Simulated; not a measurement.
# RbKF6V, a composed functional: a self-consistent calculation at fixed positions

Program: an electronic-structure code (development build), plane waves with its own PAW datasets. The cell is a crystal's, with a point defect. It was generated, and needn't be a real material.

## Input

Lengths are in Å, energies in eV and positions fractional. Keys for the starting density, mixing and convergence are left out.

```yaml
crystal:
  lattice:
    - [0.034197, 4.471967, 4.490773]
    - [4.559902, 0.01187, 4.513099]
    - [4.521385, 4.455777, 0.050387]
  atoms:
    - { symbol: Rb, position: [0.750679, 0.7434, 0.741475] }
    - { symbol: K, position: [0.483762, 0.488208, 0.498106] }
    - { symbol: F, position: [0.797017, 0.219399, 0.196982] }
    - { symbol: F, position: [0.223241, 0.800329, 0.184633] }
    - { symbol: F, position: [0.228907, 0.750445, 0.768637] }
    - { symbol: F, position: [0.768053, 0.233492, 0.765535] }
    - { symbol: F, position: [0.231494, 0.19364, 0.798258] }
    - { symbol: F, position: [0.784261, 0.784317, 0.239833] }
    - { symbol: V, position: [0.978099, 0.994995, 0.024427] }
kpoints:
  mp_grid: { grid: [4, 4, 4], shift: [0.5, 0.5, 0.0] }
magnetization:
  spin_polarized: false
scf:
  occupations: { method: methfessel_paxton, width: 0.0104 }
  lower_state_search: "off"
hamiltonian:
  pseudopotentials: { kind: paw }
  xc: { exchange: r2scan, correlation: pbesol }
total_charge: -2
basis:
  ecutwfc: 500
```

## Result

- Free energy: -12618.7009 eV per cell, -1402.0779 eV per atom (its zero depends on the PAW datasets)
- Energy extrapolated to zero smearing: -12618.7009 eV per cell
- Valence electrons: 75
- k-points at the start of the run: 32
- Spin: not polarised

Electrons near each atom are the smooth valence density's integral over a sphere (radii in Å: Rb 1.40, K 1.40, F 0.96, V 1.40). The spheres may overlap, only waves up to 11 Å⁻¹ are summed, and the values aren't ionic charges.

| Atom | Electrons |
|---|---|
| Rb 1 | 7.49 |
| K 2 | 7.97 |
| F 3 | 6.83 |
| F 4 | 6.83 |
| F 5 | 6.75 |
| F 6 | 6.76 |
| F 7 | 6.78 |
| F 8 | 6.83 |
| V 9 | 13.47 |

Long-wave Fourier components of the smooth valence density, as its integral over the cell times exp(-iG·r), in electrons:

| h k l | d, Å | Re | Im |
|---|---|---|---|
| 1 1 1 | 5.217 | 11.8 | -7.57 |
| 0 1 0 | 5.198 | 11.2 | 6.40 |
| 1 0 0 | 5.165 | 10.6 | 6.90 |
| 0 0 1 | 5.139 | 11.8 | 5.46 |
| 0 1 1 | 4.523 | 24.5 | -3.71 |
| 1 1 0 | 4.476 | 24.7 | 1.57 |
| 1 0 1 | 4.458 | 24.7 | -3.72 |
| 1 2 1 | 3.208 | 9.00 | -0.04 |
| 1 -1 0 | 3.177 | 8.33 | -0.01 |
| 1 1 2 | 3.173 | 8.58 | -6.84 |
| 2 1 1 | 3.169 | 8.45 | 4.14 |
| 1 0 -1 | 3.156 | 8.33 | 2.43 |
| 0 1 -1 | 3.149 | 9.53 | 2.42 |
| 1 2 2 | 2.734 | 4.54 | -0.15 |

This state isn't known to be the ground state.
